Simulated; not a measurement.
# CuO2Ca2Br2, PBE: a self-consistent calculation at fixed positions

Program: an electronic-structure code (development build), plane waves with its own PAW datasets. The cell matches entry 2002175 of the Crystallography Open Database, at 1.009 times its volume per atom.

## Input

Lengths are in Å, energies in eV and positions fractional. Keys for the starting density, mixing and convergence are left out.

```yaml
crystal:
  lattice:
    - [0.0, 3.88619, 0.0]
    - [3.88619, 0.0, 0.0]
    - [1.943095, 1.943095, -8.656927]
  atoms:
    - { symbol: Cu, position: [0.0, 0.0, 0.0] }
    - { symbol: O, position: [0.5, 0.0, 0.0] }
    - { symbol: O, position: [0.0, 0.5, 0.0] }
    - { symbol: Ca, position: [0.4097, 0.4097, 0.1806] }
    - { symbol: Ca, position: [0.5903, 0.5903, 0.8194] }
    - { symbol: Br, position: [0.1707, 0.1707, 0.6586] }
    - { symbol: Br, position: [0.8293, 0.8293, 0.3414] }
kpoints:
  mp_grid: { grid: [5, 5, 2], shift: [0.0, 0.0, 0.5] }
magnetization:
  spin_polarized: false
scf:
  occupations: { method: gaussian, width: 0.1231 }
  lower_state_search: "off"
hamiltonian:
  pseudopotentials: { kind: paw }
  xc: pbe
basis:
  ecutwfc: 420
```

## Result

- Free energy: -16968.4746 eV per cell, -2424.0678 eV per atom (its zero depends on the PAW datasets)
- Energy extrapolated to zero smearing: -16968.4717 eV per cell
- Valence electrons: 65
- k-points at the start of the run: 15
- Spin: not polarised

Electrons near each atom are the smooth valence density's integral over a sphere (radii in Å: Cu 1.40, O 0.95, Ca 1.40, Br 1.40). The spheres may overlap, only waves up to 11 Å⁻¹ are summed, and the values aren't ionic charges.

| Atom | Electrons |
|---|---|
| Cu 1 | 19.20 |
| O 2 | 5.68 |
| O 3 | 5.68 |
| Ca 4 | 8.48 |
| Ca 5 | 8.48 |
| Br 6 | 6.11 |
| Br 7 | 6.11 |

Long-wave Fourier components of the smooth valence density, as its integral over the cell times exp(-iG·r), in electrons:

| h k l | d, Å | Re | Im |
|---|---|---|---|
| 0 0 1 | 8.657 | 30.7 | 0.00 |
| 0 0 2 | 4.329 | 14.1 | 0.00 |
| 0 1 0 | 3.792 | 8.52 | 0.00 |
| 0 1 1 | 3.792 | 8.52 | 0.00 |
| 1 0 0 | 3.792 | 8.52 | 0.00 |
| 1 0 1 | 3.792 | 8.52 | 0.00 |
| 0 1 2 | 3.224 | 9.83 | 0.00 |
| 0 1 -1 | 3.224 | 9.83 | 0.00 |
| 1 0 2 | 3.224 | 9.83 | 0.00 |
| 1 0 -1 | 3.224 | 9.83 | 0.00 |
| 0 0 3 | 2.886 | 17.6 | 0.00 |
| 1 1 1 | 2.748 | 20.6 | 0.00 |
| 1 -1 0 | 2.748 | 20.6 | 0.00 |
| 1 1 0 | 2.619 | 7.34 | 0.00 |

This state isn't known to be the ground state.
